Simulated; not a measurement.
# F12Cl2Au2, PBE: a self-consistent calculation at fixed positions

Program: an electronic-structure code (development build), plane waves with its own PAW datasets. The cell is a known structure type with other elements put in, then strained and with its atoms displaced. It was generated, and needn't be a real material.

## Input

Lengths are in Å, energies in eV and positions fractional. Keys for the starting density, mixing and convergence are left out.

```yaml
crystal:
  lattice:
    - [5.291826, -0.034615, -0.022878]
    - [-0.037264, 5.697509, -0.02899]
    - [-1.723811, -0.03159, 8.540231]
  atoms:
    - { symbol: F, position: [0.364474, 0.065651, 0.281521] }
    - { symbol: F, position: [0.633361, 0.554774, 0.719741] }
    - { symbol: F, position: [0.793521, 0.892417, 0.416838] }
    - { symbol: F, position: [0.184257, 0.405356, 0.558334] }
    - { symbol: F, position: [0.724735, 0.490786, 0.381581] }
    - { symbol: F, position: [0.251629, 0.942676, 0.618256] }
    - { symbol: F, position: [0.303907, 0.021609, 0.957095] }
    - { symbol: F, position: [0.685776, 0.492899, 0.04967] }
    - { symbol: F, position: [0.170543, 0.435768, 0.928835] }
    - { symbol: F, position: [0.796739, 0.934054, 0.077432] }
    - { symbol: Cl, position: [0.468685, 0.281131, 0.660389] }
    - { symbol: Cl, position: [0.560553, 0.728332, 0.316966] }
    - { symbol: Au, position: [0.275175, 0.263439, 0.090887] }
    - { symbol: Au, position: [0.750486, 0.745794, 0.905449] }
    - { symbol: F, position: [0.240513, 0.557454, 0.23317] }
    - { symbol: F, position: [0.778107, 0.053896, 0.76821] }
kpoints:
  mp_grid: { grid: [4, 3, 2], shift: [0.0, 0.5, 0.0] }
magnetization:
  spin_polarized: false
scf:
  occupations: { method: fermi_dirac }
  lower_state_search: "off"
hamiltonian:
  pseudopotentials: { kind: paw }
  xc: pbe
basis:
  ecutwfc: 420
```

## Result

- Free energy: -38134.7805 eV per cell, -2383.4238 eV per atom (its zero depends on the PAW datasets)
- Energy extrapolated to zero smearing: -38134.7723 eV per cell
- Valence electrons: 136
- k-points at the start of the run: 14
- Spin: not polarised

Electrons near each atom are the smooth valence density's integral over a sphere (radii in Å: F 0.96, Cl 1.28, Au 1.40). The spheres may overlap, only waves up to 11 Å⁻¹ are summed, and the values aren't ionic charges.

| Atom | Electrons |
|---|---|
| F 1 | 6.65 |
| F 2 | 6.73 |
| F 3 | 6.70 |
| F 4 | 6.58 |
| F 5 | 6.68 |
| F 6 | 6.47 |
| F 7 | 6.72 |
| F 8 | 6.63 |
| F 9 | 6.85 |
| F 10 | 6.73 |
| Cl 11 | 6.20 |
| Cl 12 | 6.88 |
| Au 13 | 18.66 |
| Au 14 | 18.16 |
| F 15 | 6.64 |
| F 16 | 6.57 |

Long-wave Fourier components of the smooth valence density, as its integral over the cell times exp(-iG·r), in electrons:

| h k l | d, Å | Re | Im |
|---|---|---|---|
| 0 0 1 | 8.532 | 25.3 | -1.57 |
| 0 1 0 | 5.697 | -4.16 | 1.04 |
| 1 0 0 | 5.182 | -15.7 | 1.27 |
| 1 0 -1 | 4.890 | 14.8 | -3.22 |
| 0 1 -1 | 4.760 | 4.50 | -5.11 |
| 0 1 1 | 4.716 | -4.40 | 0.89 |
| 0 0 2 | 4.266 | 9.39 | 0.18 |
| 1 0 1 | 4.079 | -11.8 | 3.57 |
| 1 -1 0 | 3.862 | 39.5 | -2.00 |
| 1 1 0 | 3.805 | -35.7 | 1.99 |
| 1 -1 -1 | 3.725 | 17.9 | -0.44 |
| 1 1 -1 | 3.695 | -21.9 | -2.02 |
| 1 0 -2 | 3.679 | 41.2 | -5.40 |
| 0 1 -2 | 3.432 | 24.5 | -3.63 |

This state isn't known to be the ground state.
